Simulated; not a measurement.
# Sb6Co6Rb, PBE: a self-consistent calculation at fixed positions

Program: an electronic-structure code (development build), plane waves with its own PAW datasets. The cell is a known structure type with other elements put in, then strained and with its atoms displaced. It was generated, and needn't be a real material.

## Input

Lengths are in Å, energies in eV and positions fractional. Keys for the starting density, mixing and convergence are left out.

```yaml
crystal:
  lattice:
    - [6.029253, 0.079138, -0.050089]
    - [-2.946091, 4.940138, 0.026186]
    - [-0.076499, 0.002014, 8.985707]
  atoms:
    - { symbol: Sb, position: [0.336861, 0.660358, 0.001862] }
    - { symbol: Sb, position: [0.662465, 0.334183, 0.001363] }
    - { symbol: Co, position: [0.991325, 0.500048, 0.255003] }
    - { symbol: Co, position: [0.513343, 0.007724, 0.25311] }
    - { symbol: Co, position: [0.496166, 0.490495, 0.242823] }
    - { symbol: Co, position: [0.504627, 0.995234, 0.752454] }
    - { symbol: Co, position: [0.996577, 0.483744, 0.748724] }
    - { symbol: Co, position: [0.518464, 0.517141, 0.753745] }
    - { symbol: Sb, position: [0.012232, 0.99771, 0.333528] }
    - { symbol: Sb, position: [0.014676, 0.010645, 0.657764] }
    - { symbol: Rb, position: [0.020471, 0.014803, 0.996963] }
    - { symbol: Sb, position: [0.335419, 0.658342, 0.493039] }
    - { symbol: Sb, position: [0.662553, 0.34371, 0.488029] }
kpoints:
  mp_grid: { grid: [4, 4, 2], shift: [0.0, 0.5, 0.5] }
magnetization:
  spin_polarized: false
scf:
  occupations: { method: fermi_dirac }
  lower_state_search: "off"
hamiltonian:
  pseudopotentials: { kind: paw }
  xc: pbe
basis:
  ecutwfc: 420
```

## Result

- Free energy: -72926.7624 eV per cell, -5609.7510 eV per atom (its zero depends on the PAW datasets)
- Energy extrapolated to zero smearing: -72926.4665 eV per cell
- Valence electrons: 201
- k-points at the start of the run: 16
- Spin: not polarised

Electrons near each atom are the smooth valence density's integral over a sphere (radii in Å: Sb 1.40, Co 1.39, Rb 1.40). The spheres may overlap, only waves up to 11 Å⁻¹ are summed, and the values aren't ionic charges.

| Atom | Electrons |
|---|---|
| Sb 1 | 13.03 |
| Sb 2 | 13.05 |
| Co 3 | 16.32 |
| Co 4 | 16.33 |
| Co 5 | 16.38 |
| Co 6 | 16.24 |
| Co 7 | 16.22 |
| Co 8 | 16.28 |
| Sb 9 | 12.99 |
| Sb 10 | 12.97 |
| Rb 11 | 7.63 |
| Sb 12 | 12.97 |
| Sb 13 | 13.02 |

Long-wave Fourier components of the smooth valence density, as its integral over the cell times exp(-iG·r), in electrons:

| h k l | d, Å | Re | Im |
|---|---|---|---|
| 0 0 1 | 8.985 | -6.04 | -2.17 |
| 1 0 0 | 5.218 | -24.7 | 1.26 |
| 1 -1 0 | 5.096 | -21.0 | -0.45 |
| 0 1 0 | 4.978 | -25.2 | -2.46 |
| 1 0 -1 | 4.541 | -7.24 | -0.41 |
| 0 0 2 | 4.492 | -46.7 | 3.03 |
| 1 0 1 | 4.485 | -7.92 | 0.95 |
| 1 -1 -1 | 4.460 | -1.17 | 0.14 |
| 1 -1 1 | 4.405 | -8.54 | 1.29 |
| 0 1 1 | 4.356 | -7.28 | 0.28 |
| 0 1 -1 | 4.353 | -4.11 | -1.26 |
| 1 0 -2 | 3.429 | 3.37 | -2.78 |
| 1 -1 -2 | 3.394 | 4.30 | 2.75 |
| 1 0 2 | 3.381 | 1.57 | -4.79 |

This state isn't known to be the ground state.
